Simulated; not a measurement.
# LuSe2Na, PBE: a self-consistent calculation at fixed positions

Program: an electronic-structure code (development build), plane waves with its own PAW datasets. The cell is a known structure type with other elements put in, then strained and with its atoms displaced. It was generated, and needn't be a real material.

## Input

Lengths are in Å, energies in eV and positions fractional. Keys for the starting density, mixing and convergence are left out.

```yaml
crystal:
  lattice:
    - [1.951713, 3.381655, 0.011134]
    - [-1.962225, 3.387724, 0.010115]
    - [0.005226, -2.235726, 6.651496]
  atoms:
    - { symbol: Lu, position: [0.999915, 0.990778, 0.990048] }
    - { symbol: Se, position: [0.26856, 0.306929, 0.762953] }
    - { symbol: Se, position: [0.738715, 0.757386, 0.228133] }
    - { symbol: Na, position: [0.507951, 0.498137, 0.511522] }
kpoints:
  mp_grid: { grid: [5, 5, 3], shift: [0.5, 0.0, 0.5] }
magnetization:
  spin_polarized: false
scf:
  occupations: { method: gaussian, width: 0.0721 }
  lower_state_search: "off"
hamiltonian:
  pseudopotentials: { kind: paw }
  xc: pbe
basis:
  ecutwfc: 420
```

## Result

- Free energy: -27163.1856 eV per cell, -6790.7964 eV per atom (its zero depends on the PAW datasets)
- Energy extrapolated to zero smearing: -27163.1856 eV per cell
- Valence electrons: 66
- k-points at the start of the run: 38
- Spin: not polarised

Electrons near each atom are the smooth valence density's integral over a sphere (radii in Å: Lu 1.40, Se 1.40, Na 1.40). The spheres may overlap, only waves up to 11 Å⁻¹ are summed, and the values aren't ionic charges.

| Atom | Electrons |
|---|---|
| Lu 1 | 22.97 |
| Se 2 | 15.29 |
| Se 3 | 15.20 |
| Na 4 | 8.36 |

Long-wave Fourier components of the smooth valence density, as its integral over the cell times exp(-iG·r), in electrons:

| h k l | d, Å | Re | Im |
|---|---|---|---|
| 0 0 1 | 6.659 | 17.6 | 2.08 |
| 0 1 0 | 3.346 | 7.66 | 1.70 |
| 1 0 0 | 3.338 | 9.06 | 0.40 |
| 1 1 -1 | 3.334 | 14.4 | -1.11 |
| 0 0 2 | 3.329 | 2.11 | -0.02 |
| 1 1 0 | 3.212 | 3.02 | 5.76 |
| 0 1 -1 | 3.210 | 2.38 | 5.74 |
| 1 0 -1 | 3.201 | 1.78 | 0.21 |
| 0 1 1 | 2.810 | 42.7 | -1.92 |
| 1 0 1 | 2.806 | 43.4 | 0.36 |
| 1 1 -2 | 2.794 | 42.9 | -6.22 |
| 1 1 1 | 2.591 | 2.52 | 3.95 |
| 0 1 -2 | 2.583 | 8.21 | -1.67 |
| 1 0 -2 | 2.578 | 6.81 | -2.33 |

This state isn't known to be the ground state.
